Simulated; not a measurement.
# AlF3, a composed functional: a self-consistent calculation at fixed positions

Program: an electronic-structure code (development build), plane waves with its own PAW datasets. The system is an isolated atom, molecule or cluster in a periodic box.

## Input

Lengths are in Å, energies in eV and positions fractional. Keys for the starting density, mixing and convergence are left out.

```yaml
crystal:
  lattice:
    - [10.238355, 0.0, 0.0]
    - [0.0, 12.226278, 0.0]
    - [0.0, 0.0, 12.207116]
  atoms:
    - { symbol: Al, position: [0.54706467, 0.4943524, 0.519184043], spin: 0.5 }
    - { symbol: F, position: [0.531403913, 0.603282805, 0.605229661], spin: 0.5 }
    - { symbol: F, position: [0.479131049, 0.534149288, 0.394770339], spin: 0.5 }
    - { symbol: F, position: [0.45293533, 0.396717195, 0.566548726], spin: 0.5 }
kpoints:
  mp_grid: { grid: [1, 1, 1], shift: [0.0, 0.0, 0.0] }
magnetization:
  spin_polarized: true
scf:
  occupations: { method: gaussian, width: 0.0102 }
hamiltonian:
  pseudopotentials: { kind: paw }
  xc: { exchange: r2scan, correlation: pbe }
basis:
  ecutwfc: 500
```

## Result

- Free energy: -2971.8766 eV per cell, -742.9692 eV per atom (its zero depends on the PAW datasets)
- Energy extrapolated to zero smearing: -2971.8766 eV per cell
- Valence electrons: 24
- k-points at the start of the run: 1
- Spin: collinear, with every site's spin moment under 0.01 μB

Electrons near each atom are the smooth valence density's integral over a sphere (radii in Å: Al 1.40, F 0.96). The spheres may overlap, only waves up to 11 Å⁻¹ are summed, and the values aren't ionic charges.

| Atom | Electrons |
|---|---|
| Al 1 | 4.14 |
| F 2 | 6.76 |
| F 3 | 6.75 |
| F 4 | 6.79 |

Long-wave Fourier components of the smooth valence density, as its integral over the cell times exp(-iG·r), in electrons:

| h k l | d, Å | Re | Im |
|---|---|---|---|
| 0 1 0 | 12.226 | -20.3 | 1.54 |
| 0 0 1 | 12.207 | -19.7 | 3.15 |
| 1 0 0 | 10.238 | -22.7 | -1.28 |
| 0 1 1 | 8.639 | 16.7 | -2.35 |
| 0 1 -1 | 8.639 | 16.6 | 1.04 |
| 1 1 0 | 7.850 | 17.3 | -0.43 |
| 1 -1 0 | 7.850 | 21.2 | 2.70 |
| 1 0 1 | 7.845 | 18.0 | -1.65 |
| 1 0 -1 | 7.845 | 19.3 | 4.10 |
| 1 1 1 | 6.602 | -13.5 | 0.04 |
| 1 1 -1 | 6.602 | -14.7 | -0.73 |
| 1 -1 1 | 6.602 | -16.8 | 0.86 |
| 1 -1 -1 | 6.602 | -18.0 | -4.40 |
| 0 2 0 | 6.113 | 11.2 | -2.86 |

This state isn't known to be the ground state.
